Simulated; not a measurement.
# K4O6Bi4, PBE: a self-consistent calculation at fixed positions

Program: an electronic-structure code (development build), plane waves with its own PAW datasets. The cell is a known structure type with other elements put in, at an estimated volume. It was generated, and needn't be a real material.

## Input

Lengths are in Å, energies in eV and positions fractional. Keys for the starting density, mixing and convergence are left out.

```yaml
crystal:
  lattice:
    - [-4.204507, 4.204507, 4.204507]
    - [4.204507, -4.204507, 4.204507]
    - [4.204507, 4.204507, -4.204507]
  atoms:
    - { symbol: K, position: [0.0464, 0.0464, 0.0464] }
    - { symbol: K, position: [0.5, 0.0, 0.4536] }
    - { symbol: K, position: [0.4536, 0.5, 0.0] }
    - { symbol: K, position: [0.0, 0.4536, 0.5] }
    - { symbol: O, position: [0.25, 0.5387, 0.2887] }
    - { symbol: O, position: [0.75, 0.9613, 0.2113] }
    - { symbol: O, position: [0.2887, 0.25, 0.5387] }
    - { symbol: O, position: [0.2113, 0.75, 0.9613] }
    - { symbol: O, position: [0.5387, 0.2887, 0.25] }
    - { symbol: O, position: [0.9613, 0.2113, 0.75] }
    - { symbol: Bi, position: [0.5124, 0.5124, 0.5124] }
    - { symbol: Bi, position: [0.5, 0.0, 0.9876] }
    - { symbol: Bi, position: [0.9876, 0.5, 0.0] }
    - { symbol: Bi, position: [0.0, 0.9876, 0.5] }
kpoints:
  mp_grid: { grid: [3, 3, 3], shift: [0.5, 0.5, 0.5] }
magnetization:
  spin_polarized: false
scf:
  occupations: { method: fermi_dirac }
  lower_state_search: "off"
hamiltonian:
  pseudopotentials: { kind: paw }
  xc: pbe
basis:
  ecutwfc: 420
```

## Result

- Free energy: -59140.9017 eV per cell, -4224.3501 eV per atom (its zero depends on the PAW datasets)
- Energy extrapolated to zero smearing: -59140.8012 eV per cell
- Valence electrons: 132
- k-points at the start of the run: 4
- Spin: not polarised

Electrons near each atom are the smooth valence density's integral over a sphere (radii in Å: K 1.40, O 0.95, Bi 1.40). The spheres may overlap, only waves up to 11 Å⁻¹ are summed, and the values aren't ionic charges.

| Atom | Electrons |
|---|---|
| K 1 | 7.89 |
| K 2 | 7.89 |
| K 3 | 7.89 |
| K 4 | 7.89 |
| O 5 | 5.62 |
| O 6 | 5.62 |
| O 7 | 5.62 |
| O 8 | 5.62 |
| O 9 | 5.62 |
| O 10 | 5.62 |
| Bi 11 | 12.86 |
| Bi 12 | 12.86 |
| Bi 13 | 12.86 |
| Bi 14 | 12.86 |

Long-wave Fourier components of the smooth valence density, as its integral over the cell times exp(-iG·r), in electrons:

| h k l | d, Å | Re | Im |
|---|---|---|---|
| 0 0 1 | 5.946 | 0.00 | -10.6 |
| 0 1 0 | 5.946 | 0.00 | -10.6 |
| 0 1 -1 | 5.946 | 0.00 | 10.6 |
| 1 0 0 | 5.946 | 0.00 | -10.6 |
| 1 0 -1 | 5.946 | 0.00 | -10.6 |
| 1 -1 0 | 5.946 | 0.00 | 10.6 |
| 1 1 -1 | 4.205 | -26.1 | 0.00 |
| 1 -1 1 | 4.205 | -26.1 | 0.00 |
| 1 -1 -1 | 4.205 | -26.1 | 0.00 |
| 0 2 -1 | 3.433 | -3.52 | 7.23 |
| 1 1 0 | 3.433 | 3.52 | 7.23 |
| 1 1 -2 | 3.433 | -3.52 | -7.23 |
| 2 0 -1 | 3.433 | 3.52 | -7.23 |
| 2 -1 0 | 3.433 | -3.52 | 7.23 |

This state isn't known to be the ground state.
